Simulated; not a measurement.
# Sr2Ce2I2, a composed functional: a self-consistent calculation at fixed positions

Program: an electronic-structure code (development build), plane waves with its own PAW datasets. The cell is a known structure type with other elements put in, at an estimated volume. It was generated, and needn't be a real material.

## Input

Lengths are in Å, energies in eV and positions fractional. Keys for the starting density, mixing and convergence are left out.

```yaml
crystal:
  lattice:
    - [4.829054, 0.0, 0.0]
    - [0.0, 4.829054, 0.0]
    - [0.0, 0.0, 9.335507]
  atoms:
    - { symbol: Sr, position: [0.0, 0.5, 0.2] }
    - { symbol: Sr, position: [0.5, 0.0, 0.8] }
    - { symbol: Ce, position: [0.0, 0.0, 0.0] }
    - { symbol: Ce, position: [0.5, 0.5, 0.0] }
    - { symbol: I, position: [0.0, 0.5, 0.7] }
    - { symbol: I, position: [0.5, 0.0, 0.3] }
kpoints:
  mp_grid: { grid: [2, 2, 1], shift: [0, 0, 0] }
magnetization:
  spin_polarized: false
scf:
  occupations: { method: fermi_dirac }
hamiltonian:
  pseudopotentials: { kind: paw }
  xc: { preset: r2scan0, exx: 0.22 }
total_charge: -2
basis:
  ecutwfc: 500
```

## Result

The hybrid ran on the mesh above. Its free energy and density were then corrected to a 4×4×2 mesh, by adding the change that an r2SCAN run showed between the two meshes.

- Free energy: -35320.0033 eV per cell, -5886.6672 eV per atom (its zero depends on the PAW datasets)
- Valence electrons: 80
- k-points at the start of the run: 3
- Spin: not polarised

Electrons near each atom are the smooth valence density's integral over a sphere (radii in Å: Sr 1.40, Ce 1.40, I 1.40). The spheres may overlap, only waves up to 11 Å⁻¹ are summed, and the values aren't ionic charges.

| Atom | Electrons |
|---|---|
| Sr 1 | 8.41 |
| Sr 2 | 8.41 |
| Ce 3 | 9.76 |
| Ce 4 | 9.76 |
| I 5 | 15.17 |
| I 6 | 15.17 |

Long-wave Fourier components of the smooth valence density, as its integral over the cell times exp(-iG·r), in electrons:

| h k l | d, Å | Re | Im |
|---|---|---|---|
| 0 0 1 | 9.335 | 17.4 | 0.00 |
| 0 0 2 | 4.668 | -16.7 | 0.00 |
| 0 1 1 | 4.289 | 0.00 | -12.2 |
| 0 1 -1 | 4.289 | 0.00 | 12.2 |
| 1 0 1 | 4.289 | 0.00 | 12.2 |
| 1 0 -1 | 4.289 | 0.00 | -12.2 |
| 1 1 0 | 3.415 | -22.1 | 0.00 |
| 1 -1 0 | 3.415 | -22.1 | 0.00 |
| 0 1 2 | 3.356 | 0.00 | 19.4 |
| 0 1 -2 | 3.356 | 0.00 | -19.4 |
| 1 0 2 | 3.356 | 0.00 | -19.4 |
| 1 0 -2 | 3.356 | 0.00 | 19.4 |
| 1 1 1 | 3.207 | 13.5 | 0.00 |
| 1 1 -1 | 3.207 | 13.5 | 0.00 |

This state isn't known to be the ground state.
